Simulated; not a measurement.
# ClLuO4As2, a composed functional: a self-consistent calculation at fixed positions

Program: an electronic-structure code (development build), plane waves with its own PAW datasets. The cell is a known structure type with other elements put in, then strained and with its atoms displaced. It was generated, and needn't be a real material.

## Input

Lengths are in Å, energies in eV and positions fractional. Keys for the starting density, mixing and convergence are left out.

```yaml
crystal:
  lattice:
    - [3.744411, -0.126511, 0.01571]
    - [-0.126511, 3.66081, -0.00829]
    - [0.036391, -0.019203, 8.484239]
  atoms:
    - { symbol: Cl, position: [0.992835, 0.982044, 0.491245] }
    - { symbol: Lu, position: [0.011796, 0.009344, 0.011793] }
    - { symbol: O, position: [0.496767, 0.982721, 0.857197] }
    - { symbol: O, position: [5.0e-05, 0.503288, 0.853305] }
    - { symbol: O, position: [0.458822, 0.985836, 0.151393] }
    - { symbol: O, position: [0.005616, 0.497971, 0.148217] }
    - { symbol: As, position: [0.490308, 0.474381, 0.719256] }
    - { symbol: As, position: [0.491543, 0.494639, 0.276174] }
kpoints:
  mp_grid: { grid: [5, 5, 2], shift: [0.5, 0.5, 0.0] }
magnetization:
  spin_polarized: false
scf:
  occupations: { method: fermi_dirac }
  lower_state_search: "off"
hamiltonian:
  pseudopotentials: { kind: paw }
  xc: { exchange: { rpw86: 0.62, pbe: 0.38 }, correlation: pbe }
basis:
  ecutwfc: 420
```

## Result

- Free energy: -27904.1317 eV per cell, -3488.0165 eV per atom (its zero depends on the PAW datasets)
- Energy extrapolated to zero smearing: -27904.1292 eV per cell
- Valence electrons: 86
- k-points at the start of the run: 26
- Spin: not polarised

Electrons near each atom are the smooth valence density's integral over a sphere (radii in Å: Cl 1.28, Lu 1.40, O 0.95, As 1.40). The spheres may overlap, only waves up to 11 Å⁻¹ are summed, and the values aren't ionic charges.

| Atom | Electrons |
|---|---|
| Cl 1 | 6.15 |
| Lu 2 | 23.35 |
| O 3 | 5.65 |
| O 4 | 5.65 |
| O 5 | 5.72 |
| O 6 | 5.72 |
| As 7 | 13.58 |
| As 8 | 13.67 |

Long-wave Fourier components of the smooth valence density, as its integral over the cell times exp(-iG·r), in electrons:

| h k l | d, Å | Re | Im |
|---|---|---|---|
| 0 0 1 | 8.484 | 26.0 | -2.35 |
| 0 0 2 | 4.242 | -2.80 | -2.83 |
| 1 0 0 | 3.738 | 1.85 | -4.03 |
| 0 1 0 | 3.654 | 1.66 | -1.73 |
| 1 0 1 | 3.431 | 17.2 | -3.75 |
| 1 0 -1 | 3.410 | 19.3 | -0.68 |
| 0 1 -1 | 3.361 | 17.0 | 0.98 |
| 0 1 1 | 3.351 | 19.1 | -2.08 |
| 0 0 3 | 2.828 | 6.66 | -3.02 |
| 1 0 2 | 2.816 | 35.8 | -1.47 |
| 1 0 -2 | 2.793 | 38.2 | 2.17 |
| 0 1 -2 | 2.774 | 37.6 | 2.37 |
| 0 1 2 | 2.763 | 35.8 | -0.68 |
| 1 -1 0 | 2.707 | 20.8 | -1.43 |

This state isn't known to be the ground state.
